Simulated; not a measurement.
# Be3Pd3, r2SCAN: a self-consistent calculation at fixed positions

Program: an electronic-structure code (development build), plane waves with its own PAW datasets. The cell is a slab in vacuum. It was generated, and needn't be a real material.

## Input

Lengths are in Å, energies in eV and positions fractional. Keys for the starting density, mixing and convergence are left out.

```yaml
crystal:
  lattice:
    - [2.869363, 0.0, 0.0]
    - [0.147201, -2.913219, 0.0]
    - [0.0, 0.0, 23.98033278]
  atoms:
    - { symbol: Be, position: [0.911255, 0.982683, 0.41315371] }
    - { symbol: Be, position: [0.835524, 0.005461, 0.51851406] }
    - { symbol: Be, position: [0.850406, 0.018672, 0.64554287] }
    - { symbol: Pd, position: [0.512225, 0.525854, 0.35445713] }
    - { symbol: Pd, position: [0.330013, 0.498727, 0.46639577] }
    - { symbol: Pd, position: [0.387779, 0.547714, 0.59615183] }
kpoints:
  mp_grid: { grid: [6, 6, 1], shift: [0.0, 0.0, 0.0] }
magnetization:
  spin_polarized: false
scf:
  occupations: { method: gaussian, width: 0.2347 }
  lower_state_search: "off"
hamiltonian:
  pseudopotentials: { kind: paw }
  xc: r2scan
efield:
  axis: 3
  dipole_correction: true
basis:
  ecutwfc: 500
```

## Result

- Free energy: -21237.9617 eV per cell, -3539.6603 eV per atom (its zero depends on the PAW datasets)
- Energy extrapolated to zero smearing: -21237.9189 eV per cell
- Valence electrons: 60
- k-points at the start of the run: 20
- Spin: not polarised

Electrons near each atom are the smooth valence density's integral over a sphere (radii in Å: Be 1.31, Pd 1.40). The spheres may overlap, only waves up to 11 Å⁻¹ are summed, and the values aren't ionic charges.

| Atom | Electrons |
|---|---|
| Be 1 | 2.24 |
| Be 2 | 1.91 |
| Be 3 | 1.78 |
| Pd 4 | 17.27 |
| Pd 5 | 17.63 |
| Pd 6 | 17.41 |

Long-wave Fourier components of the smooth valence density, as its integral over the cell times exp(-iG·r), in electrons:

| h k l | d, Å | Re | Im |
|---|---|---|---|
| 0 0 1 | 23.980 | -47.9 | -7.00 |
| 0 0 2 | 11.990 | 19.9 | 7.14 |
| 0 0 3 | 7.993 | 6.05 | -0.58 |
| 0 0 4 | 5.995 | -16.1 | -5.30 |
| 0 0 5 | 4.796 | 10.0 | 2.58 |
| 0 0 6 | 3.997 | 1.98 | 9.78 |
| 0 0 7 | 3.426 | -8.81 | -24.5 |
| 0 0 8 | 2.998 | 6.76 | 31.7 |
| 0 1 0 | 2.913 | -32.1 | 5.15 |
| 0 1 1 | 2.892 | 25.2 | 1.28 |
| 0 1 -1 | 2.892 | 26.0 | -8.91 |
| 1 0 0 | 2.866 | -24.3 | -15.3 |
| 1 0 1 | 2.845 | 21.0 | 19.2 |
| 1 0 -1 | 2.845 | 15.7 | 9.16 |

This state isn't known to be the ground state.
